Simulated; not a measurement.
# Ni4Zn2, PBE: a self-consistent calculation at fixed positions

Program: an electronic-structure code (development build), plane waves with its own PAW datasets. The cell is disordered. It was generated, and needn't be a real material.

## Input

Lengths are in Å, energies in eV and positions fractional. Keys for the starting density, mixing and convergence are left out.

```yaml
crystal:
  lattice:
    - [3.912586, 0.05101, 0.024871]
    - [-0.286325, 4.027192, 0.427822]
    - [-0.197451, 0.310334, 4.66702]
  atoms:
    - { symbol: Ni, position: [0.878065, 0.643006, 0.664025] }
    - { symbol: Ni, position: [0.081761, 0.204172, 0.975287] }
    - { symbol: Ni, position: [0.57821, 0.948954, 0.22958] }
    - { symbol: Ni, position: [0.519839, 0.048141, 0.724467] }
    - { symbol: Zn, position: [0.021248, 0.184436, 0.475922] }
    - { symbol: Zn, position: [0.060805, 0.669501, 0.170067] }
kpoints:
  mp_grid: { grid: [5, 5, 4], shift: [0.0, 0.5, 0.0] }
magnetization:
  spin_polarized: false
scf:
  occupations: { method: methfessel_paxton, width: 0.0601 }
  lower_state_search: "off"
hamiltonian:
  pseudopotentials: { kind: paw }
  xc: pbe
basis:
  ecutwfc: 420
```

## Result

- Free energy: -29994.0391 eV per cell, -4999.0065 eV per atom (its zero depends on the PAW datasets)
- Energy extrapolated to zero smearing: -29994.0392 eV per cell
- Valence electrons: 96
- k-points at the start of the run: 51
- Spin: not polarised

Electrons near each atom are the smooth valence density's integral over a sphere (radii in Å: Ni 1.38, Zn 1.40). The spheres may overlap, only waves up to 11 Å⁻¹ are summed, and the values aren't ionic charges.

| Atom | Electrons |
|---|---|
| Ni 1 | 17.93 |
| Ni 2 | 18.25 |
| Ni 3 | 17.96 |
| Ni 4 | 17.93 |
| Zn 5 | 12.19 |
| Zn 6 | 11.99 |

Long-wave Fourier components of the smooth valence density, as its integral over the cell times exp(-iG·r), in electrons:

| h k l | d, Å | Re | Im |
|---|---|---|---|
| 0 0 1 | 4.609 | 1.86 | 5.55 |
| 0 1 0 | 3.993 | 23.0 | -2.84 |
| 1 0 0 | 3.905 | 14.0 | 7.25 |
| 0 1 1 | 3.313 | 9.29 | -9.94 |
| 1 0 -1 | 3.018 | 8.06 | -12.1 |
| 1 0 1 | 2.943 | -2.43 | -10.5 |
| 1 -1 0 | 2.867 | -13.5 | 5.17 |
| 0 1 -1 | 2.789 | -3.75 | -2.38 |
| 1 1 0 | 2.723 | -39.0 | -3.06 |
| 1 -1 -1 | 2.607 | -15.0 | 4.38 |
| 1 1 1 | 2.454 | 4.21 | -11.8 |
| 0 0 2 | 2.304 | -13.8 | -17.3 |
| 1 -1 1 | 2.292 | 18.3 | 10.3 |
| 1 1 -1 | 2.248 | -1.46 | 6.32 |

This state isn't known to be the ground state.
